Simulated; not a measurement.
# Cd2Sb2Au2PSn2, r2SCAN: a self-consistent calculation at fixed positions

Program: an electronic-structure code (development build), plane waves with its own PAW datasets. The cell is a stack of two films. It was generated, and needn't be a real material.

## Input

Lengths are in Å, energies in eV and positions fractional. Keys for the starting density, mixing and convergence are left out.

```yaml
crystal:
  lattice:
    - [4.645129, 0.10071, -0.001945]
    - [2.409782, 3.84689, -0.065525]
    - [-0.005044, -0.193299, 11.446892]
  atoms:
    - { symbol: Cd, position: [0.764173, 0.186525, 0.225648] }
    - { symbol: Cd, position: [0.140308, 0.55315, 0.523563] }
    - { symbol: Sb, position: [0.10257, 0.580609, 0.059956] }
    - { symbol: Sb, position: [0.461235, 0.911371, 0.37499] }
    - { symbol: Au, position: [0.436708, 0.911539, 0.159823] }
    - { symbol: Au, position: [0.802798, 0.227763, 0.449446] }
    - { symbol: P, position: [0.070959, 0.314668, 0.796852] }
    - { symbol: Sn, position: [0.400876, 0.598641, 0.838861] }
    - { symbol: Sn, position: [0.704967, 0.043275, 0.694288] }
kpoints:
  mp_grid: { grid: [5, 5, 2], shift: [0.0, 0.0, 0.5] }
magnetization:
  spin_polarized: false
scf:
  occupations: { method: fermi_dirac }
  lower_state_search: "off"
hamiltonian:
  pseudopotentials: { kind: paw }
  xc: r2scan
basis:
  ecutwfc: 500
```

## Result

- Free energy: -68695.1837 eV per cell, -7632.7982 eV per atom (its zero depends on the PAW datasets)
- Energy extrapolated to zero smearing: -68695.1350 eV per cell
- Valence electrons: 141
- k-points at the start of the run: 25
- Spin: not polarised

Electrons near each atom are the smooth valence density's integral over a sphere (radii in Å: Cd 1.40, Sb 1.40, Au 1.40, P 1.39, Sn 1.40). The spheres may overlap, only waves up to 11 Å⁻¹ are summed, and the values aren't ionic charges.

| Atom | Electrons |
|---|---|
| Cd 1 | 18.97 |
| Cd 2 | 18.88 |
| Sb 3 | 13.09 |
| Sb 4 | 13.33 |
| Au 5 | 18.14 |
| Au 6 | 18.13 |
| P 7 | 4.49 |
| Sn 8 | 12.37 |
| Sn 9 | 12.34 |

Long-wave Fourier components of the smooth valence density, as its integral over the cell times exp(-iG·r), in electrons:

| h k l | d, Å | Re | Im |
|---|---|---|---|
| 0 0 1 | 11.442 | -16.7 | -24.5 |
| 0 0 2 | 5.721 | -1.67 | -6.61 |
| 1 1 0 | 4.040 | 11.1 | 15.4 |
| 1 0 0 | 3.883 | -7.18 | 4.91 |
| 1 1 -1 | 3.831 | 13.2 | -6.93 |
| 0 0 3 | 3.814 | -33.9 | -15.2 |
| 0 1 0 | 3.792 | 5.34 | -4.35 |
| 1 1 1 | 3.788 | -21.1 | -6.46 |
| 1 0 1 | 3.696 | 1.28 | -5.11 |
| 1 0 -1 | 3.657 | -17.4 | -18.1 |
| 0 1 -1 | 3.636 | 4.47 | 33.4 |
| 0 1 1 | 3.564 | -9.47 | -6.44 |
| 1 1 -2 | 3.328 | -26.6 | -2.60 |
| 1 1 2 | 3.273 | 6.63 | 26.2 |

This state isn't known to be the ground state.
